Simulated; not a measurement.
# C4Cu2Rb2, r2SCAN +U: a self-consistent calculation at fixed positions

Program: an electronic-structure code (development build), plane waves with its own PAW datasets. The cell matches entry 1536174 of the Crystallography Open Database, at 1.041 times its volume per atom.

## Input

Lengths are in Å, energies in eV and positions fractional. Keys for the starting density, mixing and convergence are left out.

```yaml
crystal:
  lattice:
    - [9.043074, 0.0, 0.0]
    - [0.0, 4.521537, 0.0]
    - [0.0, 0.0, 4.984515]
  atoms:
    - { symbol: C, position: [0.0, 0.0, 0.378] }
    - { symbol: C, position: [0.5, 0.0, 0.378] }
    - { symbol: C, position: [0.0, 0.0, 0.622] }
    - { symbol: C, position: [0.5, 0.0, 0.622] }
    - { symbol: Cu, position: [0.0, 0.0, 0.0] }
    - { symbol: Cu, position: [0.5, 0.0, 0.0] }
    - { symbol: Rb, position: [0.25, 0.5, 0.5] }
    - { symbol: Rb, position: [0.75, 0.5, 0.5] }
kpoints:
  mp_grid: { grid: [2, 4, 4], shift: [0.0, 0.0, 0.5] }
magnetization:
  spin_polarized: true
  magnetic_field: 11.02
scf:
  occupations: { method: fermi_dirac }
hamiltonian:
  pseudopotentials: { kind: paw }
  xc: r2scan
  hubbard:
    projectors: all-electron-ortho-atomic
    sites: [{ species: Cu, l: d, u_eff: 4.24 }]
basis:
  ecutwfc: 500
```

## Result

- Free energy: -20821.9975 eV per cell, -2602.7497 eV per atom (its zero depends on the PAW datasets)
- Energy extrapolated to zero smearing: -20821.9975 eV per cell
- Valence electrons: 72
- k-points at the start of the run: 12
- Spin: collinear, with every site's spin moment under 0.01 μB

Electrons near each atom are the smooth valence density's integral over a sphere (radii in Å: C 1.06, Cu 1.40, Rb 1.40). The spheres may overlap, only waves up to 11 Å⁻¹ are summed, and the values aren't ionic charges.

| Atom | Electrons |
|---|---|
| C 1 | 4.37 |
| C 2 | 4.37 |
| C 3 | 4.37 |
| C 4 | 4.37 |
| Cu 5 | 18.87 |
| Cu 6 | 18.87 |
| Rb 7 | 7.43 |
| Rb 8 | 7.43 |

Long-wave Fourier components of the smooth valence density, as its integral over the cell times exp(-iG·r), in electrons:

| h k l | d, Å | Re | Im |
|---|---|---|---|
| 0 0 1 | 4.984 | 11.3 | 0.00 |
| 0 1 0 | 4.521 | 34.3 | 0.00 |
| 2 0 0 | 4.521 | 34.3 | 0.00 |
| 0 1 1 | 3.349 | 32.5 | 0.00 |
| 0 1 -1 | 3.349 | 32.5 | 0.00 |
| 2 0 1 | 3.349 | 32.5 | 0.00 |
| 2 0 -1 | 3.349 | 32.5 | 0.00 |
| 2 1 0 | 3.197 | 49.1 | 0.00 |
| 2 -1 0 | 3.197 | 49.1 | 0.00 |
| 2 1 1 | 2.691 | 14.6 | 0.00 |
| 2 1 -1 | 2.691 | 14.6 | 0.00 |
| 2 -1 1 | 2.691 | 14.6 | 0.00 |
| 2 -1 -1 | 2.691 | 14.6 | 0.00 |
| 0 0 2 | 2.492 | 33.1 | 0.00 |

This state isn't known to be the ground state.
